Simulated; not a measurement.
# DyV2As2O8, PBE: a self-consistent calculation at fixed positions

Program: an electronic-structure code (development build), plane waves with its own PAW datasets. The cell is a known structure type with other elements put in, at an estimated volume. It was generated, and needn't be a real material.

## Input

Lengths are in Å, energies in eV and positions fractional. Keys for the starting density, mixing and convergence are left out.

```yaml
crystal:
  lattice:
    - [4.93086, 0.0, 0.0]
    - [-2.46543, 4.270251, 0.0]
    - [0.0, -2.846831, 7.711257]
  atoms:
    - { symbol: Dy, position: [0.0, 0.0, 0.0], spin: 5.0 }
    - { symbol: V, position: [0.17014, 0.34028, 0.51042], spin: 2.0 }
    - { symbol: V, position: [0.82986, 0.65972, 0.48958], spin: 2.0 }
    - { symbol: As, position: [0.42524, 0.85058, 0.27582] }
    - { symbol: As, position: [0.57476, 0.14942, 0.72418] }
    - { symbol: O, position: [0.35475, 0.7096, 0.06435] }
    - { symbol: O, position: [0.64525, 0.2904, 0.93565] }
    - { symbol: O, position: [0.13106, 0.56702, 0.34428] }
    - { symbol: O, position: [0.77726, 0.90832, 0.34428] }
    - { symbol: O, position: [0.43596, 0.21322, 0.34428] }
    - { symbol: O, position: [0.86894, 0.43298, 0.65572] }
    - { symbol: O, position: [0.22274, 0.09168, 0.65572] }
    - { symbol: O, position: [0.56404, 0.78678, 0.65572] }
kpoints:
  mp_grid: { grid: [4, 5, 3], shift: [0.0, 0.0, 0.0] }
magnetization:
  spin_polarized: true
scf:
  occupations: { method: fermi_dirac }
hamiltonian:
  pseudopotentials: { kind: paw }
  xc: pbe
basis:
  ecutwfc: 420
```

## Result

- Free energy: -30683.0494 eV per cell, -2360.2346 eV per atom (its zero depends on the PAW datasets)
- Energy extrapolated to zero smearing: -30683.0065 eV per cell
- Valence electrons: 124
- k-points at the start of the run: 31 (the crystal's symmetry wasn't imposed)
- Spin: collinear
- Total spin moment of the cell: about 4.2 μB

Electrons near each atom are the smooth valence density's integral over a sphere (radii in Å: Dy 1.40, V 1.40, As 1.40, O 0.95). The spheres may overlap, only waves up to 11 Å⁻¹ are summed, and the values aren't ionic charges. The spin moments are the program's own, from other spheres that don't overlap.

| Atom | Electrons | Spin moment, μB |
|---|---|---|
| Dy 1 | 17.67 | 4.15 |
| V 2 | 12.74 | -1.79 |
| V 3 | 12.74 | 1.79 |
| As 4 | 17.25 | 0.00 |
| As 5 | 17.25 | 0.00 |
| O 6 | 5.80 | 0.00 |
| O 7 | 5.80 | -0.01 |
| O 8 | 5.87 | 0.00 |
| O 9 | 5.87 | 0.00 |
| O 10 | 5.87 | 0.00 |
| O 11 | 5.87 | 0.00 |
| O 12 | 5.87 | 0.00 |
| O 13 | 5.87 | 0.00 |

Long-wave Fourier components of the smooth valence density, as its integral over the cell times exp(-iG·r), in electrons:

| h k l | d, Å | Re | Im |
|---|---|---|---|
| 0 0 1 | 7.711 | -18.8 | 0.00 |
| 0 1 -1 | 4.199 | -2.98 | 0.00 |
| 1 0 0 | 4.199 | -2.98 | 0.00 |
| 1 -1 0 | 4.199 | -2.99 | 0.00 |
| 0 1 0 | 4.006 | 16.7 | 0.00 |
| 1 0 -1 | 4.006 | 16.7 | 0.00 |
| 1 -1 1 | 4.006 | 16.7 | 0.00 |
| 0 0 2 | 3.856 | 8.34 | 0.00 |
| 1 0 1 | 3.435 | -9.58 | 0.00 |
| 1 -1 -1 | 3.435 | -9.57 | 0.00 |
| 0 1 -2 | 3.435 | -9.58 | 0.00 |
| 0 1 1 | 3.138 | 37.9 | 0.00 |
| 1 0 -2 | 3.138 | 37.9 | 0.00 |
| 1 -1 2 | 3.138 | 37.9 | 0.00 |

This state isn't known to be the ground state. An open f shell has many self-consistent states, and a run often ends in a higher one.
